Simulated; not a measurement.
# HoLuSi4, a composed functional: a self-consistent calculation at fixed positions

Program: an electronic-structure code (development build), plane waves with its own PAW datasets. The cell is a crystal's, with a point defect. It was generated, and needn't be a real material.

## Input

Lengths are in Å, energies in eV and positions fractional. Keys for the starting density, mixing and convergence are left out.

```yaml
crystal:
  lattice:
    - [3.698636, 0.034905, -4.059582]
    - [-1.849747, 3.327981, -0.028387]
    - [3.633184, -0.073684, 3.998978]
  atoms:
    - { symbol: Ho, position: [0.006564, 0.001669, 0.978848] }
    - { symbol: Lu, position: [0.537689, 0.011783, 0.492821] }
    - { symbol: Si, position: [0.427362, 0.715941, 0.958232] }
    - { symbol: Si, position: [0.943907, 0.690959, 0.391244] }
    - { symbol: Si, position: [0.052755, 0.316845, 0.575216] }
    - { symbol: Si, position: [0.55913, 0.38482, 0.102201] }
kpoints:
  mp_grid: { grid: [4, 5, 4], shift: [0.5, 0.0, 0.5] }
magnetization:
  spin_polarized: false
scf:
  occupations: { method: fermi_dirac }
  lower_state_search: "off"
hamiltonian:
  pseudopotentials: { kind: paw }
  xc: { exchange: { pbe: 0.49, rpbe: 0.51 }, correlation: lda }
basis:
  ecutwfc: 420
```

## Result

- Free energy: -28827.4193 eV per cell, -4804.5699 eV per atom (its zero depends on the PAW datasets)
- Energy extrapolated to zero smearing: -28827.1538 eV per cell
- Valence electrons: 62
- k-points at the start of the run: 40
- Spin: not polarised

Electrons near each atom are the smooth valence density's integral over a sphere (radii in Å: Ho 1.40, Lu 1.40, Si 1.40). The spheres may overlap, only waves up to 11 Å⁻¹ are summed, and the values aren't ionic charges.

| Atom | Electrons |
|---|---|
| Ho 1 | 19.25 |
| Lu 2 | 23.15 |
| Si 3 | 4.17 |
| Si 4 | 4.18 |
| Si 5 | 4.10 |
| Si 6 | 4.32 |

Long-wave Fourier components of the smooth valence density, as its integral over the cell times exp(-iG·r), in electrons:

| h k l | d, Å | Re | Im |
|---|---|---|---|
| 1 0 0 | 5.073 | -3.09 | 4.19 |
| 0 0 1 | 4.940 | -3.68 | 0.00 |
| 1 0 -1 | 4.028 | 27.1 | -8.98 |
| 0 1 -1 | 3.460 | -4.60 | 0.21 |
| 1 -1 0 | 3.422 | -3.20 | 2.71 |
| 0 1 0 | 3.317 | 30.2 | -0.97 |
| 1 -1 1 | 3.223 | 29.8 | -1.03 |
| 1 0 1 | 3.194 | 28.2 | -2.03 |
| 1 1 -1 | 2.595 | 27.6 | -7.82 |
| 2 0 0 | 2.537 | 27.6 | -7.92 |
| 1 -1 -1 | 2.528 | 28.1 | -4.81 |
| 2 -1 0 | 2.518 | 26.6 | -6.70 |
| 0 1 -2 | 2.514 | 27.8 | -5.93 |
| 2 0 -1 | 2.500 | -1.77 | 5.41 |

This state isn't known to be the ground state.
